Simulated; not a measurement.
# NaBa2ReO6, PBE: a self-consistent calculation at fixed positions

Program: an electronic-structure code (development build), plane waves with its own PAW datasets. The cell is strained, with displaced atoms. It was generated, and needn't be a real material.

## Input

Lengths are in Å, energies in eV and positions fractional. Keys for the starting density, mixing and convergence are left out.

```yaml
crystal:
  lattice:
    - [0.003569, 4.313876, 4.331097]
    - [4.250118, -0.026248, 4.360914]
    - [4.109737, 4.203312, 0.114133]
  atoms:
    - { symbol: Na, position: [0.522107, 0.486459, 0.503487] }
    - { symbol: Ba, position: [0.248083, 0.245126, 0.254139] }
    - { symbol: Ba, position: [0.748871, 0.730864, 0.76587] }
    - { symbol: Re, position: [0.017485, 0.970726, 0.018656] }
    - { symbol: O, position: [0.761291, 0.226154, 0.235597] }
    - { symbol: O, position: [0.236274, 0.780464, 0.214405] }
    - { symbol: O, position: [0.227492, 0.778956, 0.779298] }
    - { symbol: O, position: [0.772169, 0.203399, 0.782068] }
    - { symbol: O, position: [0.228113, 0.213398, 0.784684] }
    - { symbol: O, position: [0.787257, 0.766429, 0.224057] }
kpoints:
  mp_grid: { grid: [4, 4, 4], shift: [0.0, 0.5, 0.5] }
magnetization:
  spin_polarized: false
scf:
  occupations: { method: gaussian, width: 0.2504 }
  lower_state_search: "off"
hamiltonian:
  pseudopotentials: { kind: paw }
  xc: pbe
basis:
  ecutwfc: 420
```

## Result

- Free energy: -27665.8497 eV per cell, -2766.5850 eV per atom (its zero depends on the PAW datasets)
- Energy extrapolated to zero smearing: -27665.8497 eV per cell
- Valence electrons: 80
- k-points at the start of the run: 32
- Spin: not polarised

Electrons near each atom are the smooth valence density's integral over a sphere (radii in Å: Na 1.40, Ba 1.40, Re 1.40, O 0.95). The spheres may overlap, only waves up to 11 Å⁻¹ are summed, and the values aren't ionic charges.

| Atom | Electrons |
|---|---|
| Na 1 | 8.53 |
| Ba 2 | 7.32 |
| Ba 3 | 7.32 |
| Re 4 | 14.97 |
| O 5 | 5.64 |
| O 6 | 5.78 |
| O 7 | 5.76 |
| O 8 | 5.63 |
| O 9 | 5.66 |
| O 10 | 5.71 |

Long-wave Fourier components of the smooth valence density, as its integral over the cell times exp(-iG·r), in electrons:

| h k l | d, Å | Re | Im |
|---|---|---|---|
| 0 1 0 | 4.979 | 9.16 | 1.34 |
| 1 1 1 | 4.935 | 8.46 | 0.08 |
| 1 0 0 | 4.930 | 8.01 | -0.08 |
| 0 0 1 | 4.761 | 9.63 | -1.16 |
| 1 1 0 | 4.286 | 18.1 | -0.26 |
| 1 0 1 | 4.269 | 17.7 | -3.74 |
| 0 1 1 | 4.175 | 18.0 | 2.70 |
| 2 1 1 | 3.056 | 13.1 | -1.93 |
| 1 2 1 | 3.044 | 13.5 | 2.60 |
| 1 -1 0 | 3.035 | 12.9 | -5.09 |
| 0 1 -1 | 2.994 | 13.4 | 3.18 |
| 1 0 -1 | 2.940 | 12.9 | -1.12 |
| 1 1 2 | 2.937 | 12.8 | -2.28 |
| 2 2 1 | 2.609 | -2.05 | 0.97 |

This state isn't known to be the ground state.
